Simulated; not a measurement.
# PHoS4Co, r2SCAN +U: a self-consistent calculation at fixed positions

Program: an electronic-structure code (development build), plane waves with its own PAW datasets. The cell is a known structure type with other elements put in, at an estimated volume. It was generated, and needn't be a real material.

## Input

Lengths are in Å, energies in eV and positions fractional. Keys for the starting density, mixing and convergence are left out.

```yaml
crystal:
  lattice:
    - [0.0, 5.97398381, 0.0]
    - [5.97398381, 0.0, 0.0]
    - [2.9869914, 2.9869914, -4.64030093]
  atoms:
    - { symbol: P, position: [0.75, 0.25, 0.5] }
    - { symbol: Ho, position: [0.5, 0.5, 0.0], spin: 4.0 }
    - { symbol: S, position: [0.412, 0.9223, 0.7304] }
    - { symbol: S, position: [0.0777, 0.1424, 0.2696] }
    - { symbol: S, position: [0.8576, 0.3473, 0.7304] }
    - { symbol: S, position: [0.6527, 0.588, 0.2696] }
    - { symbol: Co, position: [0.0, 0.0, 0.0], spin: -3.0 }
kpoints:
  mp_grid: { grid: [4, 4, 4], shift: [0.0, 0.0, 0.0] }
magnetization:
  spin_polarized: true
scf:
  occupations: { method: gaussian, width: 0.294 }
hamiltonian:
  pseudopotentials: { kind: paw }
  xc: r2scan
  hubbard:
    projectors: all-electron-ortho-atomic
    sites:
      - { species: Co, l: d, u_eff: 4.98 }
      - { species: Ho, l: f, u_eff: 3.08 }
basis:
  ecutwfc: 500
```

## Result

- Free energy: -20849.2436 eV per cell, -2978.4634 eV per atom (its zero depends on the PAW datasets)
- Energy extrapolated to zero smearing: -20849.1886 eV per cell
- Valence electrons: 67
- k-points at the start of the run: 36 (the crystal's symmetry wasn't imposed)
- Spin: collinear
- Total spin moment of the cell: about 2.2 μB

Electrons near each atom are the smooth valence density's integral over a sphere (radii in Å: P 1.39, Ho 1.40, S 1.32, Co 1.39). The spheres may overlap, only waves up to 11 Å⁻¹ are summed, and the values aren't ionic charges. The spin moments are the program's own, from other spheres that don't overlap.

| Atom | Electrons | Spin moment, μB |
|---|---|---|
| P 1 | 5.16 | 0.03 |
| Ho 2 | 18.98 | 4.00 |
| S 3 | 5.53 | 0.00 |
| S 4 | 5.52 | 0.00 |
| S 5 | 5.53 | 0.00 |
| S 6 | 5.52 | 0.00 |
| Co 7 | 16.27 | -1.87 |

Long-wave Fourier components of the smooth valence density, as its integral over the cell times exp(-iG·r), in electrons:

| h k l | d, Å | Re | Im |
|---|---|---|---|
| 0 1 0 | 5.023 | -1.83 | -5.94 |
| 1 0 0 | 5.023 | -1.83 | 5.98 |
| 0 1 1 | 5.023 | -1.83 | 5.94 |
| 1 0 1 | 5.023 | -1.83 | -5.98 |
| 0 0 1 | 4.640 | 26.4 | -0.04 |
| 1 -1 0 | 4.224 | 27.1 | 0.00 |
| 1 1 1 | 4.224 | 27.1 | 0.00 |
| 1 1 0 | 3.124 | 28.4 | -10.8 |
| 1 -1 1 | 3.124 | 28.4 | -10.8 |
| 1 -1 -1 | 3.124 | 28.4 | 10.8 |
| 1 1 2 | 3.124 | 28.4 | 10.8 |
| 0 2 1 | 2.987 | 18.0 | 0.00 |
| 2 0 1 | 2.987 | 18.0 | 0.00 |
| 0 1 -1 | 2.747 | -0.84 | 0.16 |

This state isn't known to be the ground state. An open f shell has many self-consistent states, and a run often ends in a higher one.
